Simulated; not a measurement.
# La2N2Br2, r2SCAN with spin-orbit coupling: a self-consistent calculation at fixed positions

Program: an electronic-structure code (development build), plane waves with its own PAW datasets. The cell is a known structure type with other elements put in, then strained and with its atoms displaced. It was generated, and needn't be a real material.

## Input

Lengths are in Å, energies in eV and positions fractional. Keys for the starting density, mixing and convergence are left out.

```yaml
crystal:
  lattice:
    - [4.564362, 0.094739, 0.048741]
    - [0.082425, 3.89203, -0.046538]
    - [0.103035, -0.113077, 9.361117]
  atoms:
    - { symbol: La, position: [0.023891, 0.512553, 0.097894] }
    - { symbol: La, position: [0.497402, 0.994755, 0.906947] }
    - { symbol: "N", position: [0.997871, 0.00762, 0.967737] }
    - { symbol: "N", position: [0.512782, 0.499358, 0.037927] }
    - { symbol: Br, position: [0.030353, 0.010703, 0.350124] }
    - { symbol: Br, position: [0.507784, 0.48865, 0.655481] }
kpoints:
  mp_grid: { grid: [4, 5, 2], shift: [0.0, 0.5, 0.0] }
magnetization:
  noncollinear: true
  spin_orbit: true
scf:
  occupations: { method: fermi_dirac, width: 0.0397 }
hamiltonian:
  pseudopotentials: { kind: paw_fr }
  xc: r2scan
basis:
  ecutwfc: 500
```

## Result

- Free energy: -18855.6459 eV per cell, -3142.6077 eV per atom (its zero depends on the PAW datasets)
- Energy extrapolated to zero smearing: -18855.6167 eV per cell
- Valence electrons: 46
- k-points at the start of the run: 22
- Spin: spinor wavefunctions, with every site's spin moment under 0.01 μB

Electrons near each atom are the smooth valence density's integral over a sphere (radii in Å: La 1.40, N 1.02, Br 1.40). The spheres may overlap, only waves up to 11 Å⁻¹ are summed, and the values aren't ionic charges.

| Atom | Electrons |
|---|---|
| La 1 | 8.48 |
| La 2 | 8.48 |
| N 3 | 4.87 |
| N 4 | 4.87 |
| Br 5 | 6.03 |
| Br 6 | 6.03 |

Long-wave Fourier components of the smooth valence density, as its integral over the cell times exp(-iG·r), in electrons:

| h k l | d, Å | Re | Im |
|---|---|---|---|
| 0 0 1 | 9.357 | 18.0 | -0.28 |
| 0 0 2 | 4.679 | 9.70 | -0.32 |
| 1 0 0 | 4.561 | -0.15 | -1.38 |
| 1 0 1 | 4.136 | -1.48 | -12.4 |
| 1 0 -1 | 4.064 | 1.05 | 12.0 |
| 0 1 0 | 3.889 | 0.01 | -0.15 |
| 0 1 -1 | 3.623 | -0.18 | -0.80 |
| 0 1 1 | 3.560 | 0.21 | 1.93 |
| 1 0 2 | 3.303 | 0.35 | 0.83 |
| 1 0 -2 | 3.230 | -0.18 | -0.42 |
| 0 0 3 | 3.119 | 9.84 | -0.54 |
| 0 1 -2 | 3.027 | 0.30 | -16.0 |
| 1 1 0 | 3.023 | 4.68 | -0.33 |
| 0 1 2 | 2.955 | 0.74 | 15.6 |

A later search on this cell and these settings reached a state 29 meV per atom lower, so the state above isn't the ground state.
